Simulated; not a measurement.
# Hg2In4S8Se, a composed functional: a self-consistent calculation at fixed positions

Program: an electronic-structure code (development build), plane waves with its own PAW datasets. The cell is a crystal's, with a point defect. It was generated, and needn't be a real material.

## Input

Lengths are in Å, energies in eV and positions fractional. Keys for the starting density, mixing and convergence are left out.

```yaml
crystal:
  lattice:
    - [-0.03191, 5.91675, 5.697254]
    - [5.421734, 0.133525, 5.53182]
    - [5.445849, 5.77543, 0.10941]
  atoms:
    - { symbol: Hg, position: [0.960611, 0.010564, 0.010327] }
    - { symbol: Hg, position: [0.252256, 0.246429, 0.267773] }
    - { symbol: In, position: [0.614035, 0.608952, 0.652436] }
    - { symbol: In, position: [0.115643, 0.626909, 0.633348] }
    - { symbol: In, position: [0.647858, 0.641531, 0.10367] }
    - { symbol: In, position: [0.601741, 0.124807, 0.621989] }
    - { symbol: S, position: [0.370804, 0.388318, 0.413929] }
    - { symbol: S, position: [0.437133, 0.837916, 0.870118] }
    - { symbol: S, position: [0.394375, 0.388933, 0.85155] }
    - { symbol: S, position: [0.849844, 0.428731, 0.846958] }
    - { symbol: S, position: [0.834274, 0.390644, 0.410173] }
    - { symbol: S, position: [0.875535, 0.866823, 0.873211] }
    - { symbol: S, position: [0.385276, 0.85799, 0.369326] }
    - { symbol: S, position: [0.855235, 0.872398, 0.424873] }
    - { symbol: Se, position: [0.822885, 0.216381, 0.74291] }
kpoints:
  mp_grid: { grid: [3, 3, 3], shift: [0.5, 0.5, 0.5] }
magnetization:
  spin_polarized: false
scf:
  occupations: { method: gaussian, width: 0.0323 }
  lower_state_search: "off"
hamiltonian:
  pseudopotentials: { kind: paw }
  xc: { exchange: { pbe: 0.67, b88: 0.33 }, correlation: pbe }
total_charge: -1
basis:
  ecutwfc: 420
```

## Result

- Free energy: -62760.1789 eV per cell, -4184.0119 eV per atom (its zero depends on the PAW datasets)
- Energy extrapolated to zero smearing: -62760.1782 eV per cell
- Valence electrons: 157
- k-points at the start of the run: 14
- Spin: not polarised

Electrons near each atom are the smooth valence density's integral over a sphere (radii in Å: Hg 1.40, In 1.40, S 1.32, Se 1.40). The spheres may overlap, only waves up to 11 Å⁻¹ are summed, and the values aren't ionic charges.

| Atom | Electrons |
|---|---|
| Hg 1 | 18.78 |
| Hg 2 | 18.59 |
| In 3 | 11.66 |
| In 4 | 11.43 |
| In 5 | 11.50 |
| In 6 | 11.51 |
| S 7 | 5.34 |
| S 8 | 5.39 |
| S 9 | 5.35 |
| S 10 | 5.54 |
| S 11 | 5.44 |
| S 12 | 5.57 |
| S 13 | 5.31 |
| S 14 | 5.33 |
| Se 15 | 15.71 |

Long-wave Fourier components of the smooth valence density, as its integral over the cell times exp(-iG·r), in electrons:

| h k l | d, Å | Re | Im |
|---|---|---|---|
| 1 0 0 | 6.582 | 3.84 | 19.1 |
| 1 1 1 | 6.531 | 4.74 | 15.9 |
| 0 0 1 | 6.373 | -1.60 | 18.2 |
| 0 1 0 | 6.334 | 2.13 | -13.4 |
| 1 0 1 | 5.774 | -15.1 | 11.3 |
| 1 1 0 | 5.555 | 10.1 | -0.14 |
| 0 1 1 | 5.449 | 11.7 | 2.52 |
| 2 1 1 | 4.104 | 19.4 | 12.6 |
| 1 -1 0 | 3.965 | 21.0 | 9.45 |
| 1 1 2 | 3.961 | 18.0 | 4.95 |
| 1 0 -1 | 3.910 | 41.0 | 4.60 |
| 0 1 -1 | 3.910 | 17.8 | 8.24 |
| 1 2 1 | 3.870 | 42.5 | -4.70 |
| 2 0 1 | 3.502 | 15.7 | 26.5 |

This state isn't known to be the ground state.
